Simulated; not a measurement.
# Fe2O2ClBr, a composed functional: a self-consistent calculation at fixed positions

Program: an electronic-structure code (development build), plane waves with its own PAW datasets. The cell is a crystal's, with a point defect. It was generated, and needn't be a real material.

## Input

Lengths are in Å, energies in eV and positions fractional. Keys for the starting density, mixing and convergence are left out.

```yaml
crystal:
  lattice:
    - [3.783206, -0.018459, -0.0228]
    - [-0.016244, 3.2758, 0.001549]
    - [-0.046511, 0.003592, 7.68173]
  atoms:
    - { symbol: Fe, position: [0.985598, 0.516715, 0.085693], spin: 4.0 }
    - { symbol: Fe, position: [0.49172, 0.090318, 0.900715], spin: 4.0 }
    - { symbol: O, position: [0.006123, 0.965788, 0.919393], spin: 0.0 }
    - { symbol: O, position: [0.46262, 0.55016, 0.087662], spin: 0.0 }
    - { symbol: Cl, position: [0.033869, 0.980039, 0.320266], spin: 0.0 }
    - { symbol: Br, position: [0.536766, 0.48425, 0.680156], spin: 0.0 }
kpoints:
  mp_grid: { grid: [5, 6, 3], shift: [0, 0, 0] }
magnetization:
  spin_polarized: true
scf:
  occupations: { method: fermi_dirac }
hamiltonian:
  pseudopotentials: { kind: paw }
  xc: { preset: r2scan0, exx: 0.207 }
basis:
  ecutwfc: 500
```

## Result

- Free energy: -13982.4118 eV per cell, -2330.4020 eV per atom (its zero depends on the PAW datasets)
- Energy extrapolated to zero smearing: -13982.4118 eV per cell
- Valence electrons: 58
- k-points at the start of the run: 46
- Spin: collinear
- Total spin moment of the cell: about 10.0 μB

Electrons near each atom are the smooth valence density's integral over a sphere (radii in Å: Fe 1.40, O 0.95, Cl 1.28, Br 1.40). The spheres may overlap, only waves up to 11 Å⁻¹ are summed, and the values aren't ionic charges. The spin moments are the program's own, from other spheres that don't overlap.

| Atom | Electrons | Spin moment, μB |
|---|---|---|
| Fe 1 | 15.94 | 3.83 |
| Fe 2 | 15.94 | 3.81 |
| O 3 | 5.83 | 0.42 |
| O 4 | 5.81 | 0.44 |
| Cl 5 | 6.26 | 0.22 |
| Br 6 | 6.33 | 0.21 |

Long-wave Fourier components of the smooth valence density, as its integral over the cell times exp(-iG·r), in electrons:

| h k l | d, Å | Re | Im |
|---|---|---|---|
| 0 0 1 | 7.681 | 29.4 | 0.61 |
| 0 0 2 | 3.841 | 9.17 | 1.16 |
| 1 0 0 | 3.783 | 0.61 | -0.96 |
| 1 0 -1 | 3.410 | 1.54 | 14.2 |
| 1 0 1 | 3.377 | -0.65 | -15.5 |
| 0 1 0 | 3.276 | -1.00 | -2.44 |
| 0 1 1 | 3.014 | 3.12 | 7.85 |
| 0 1 -1 | 3.012 | -7.07 | -11.6 |
| 1 0 -2 | 2.712 | 0.20 | 7.89 |
| 1 0 2 | 2.679 | 3.05 | -8.34 |
| 0 0 3 | 2.560 | 0.98 | -0.32 |
| 0 1 2 | 2.493 | 3.90 | 26.3 |
| 0 1 -2 | 2.491 | -8.11 | -26.8 |
| 1 -1 0 | 2.488 | -6.51 | -8.15 |

This state isn't known to be the ground state. A hybrid can settle in a wrong state on a partly filled d or f shell, so these values are doubtful.
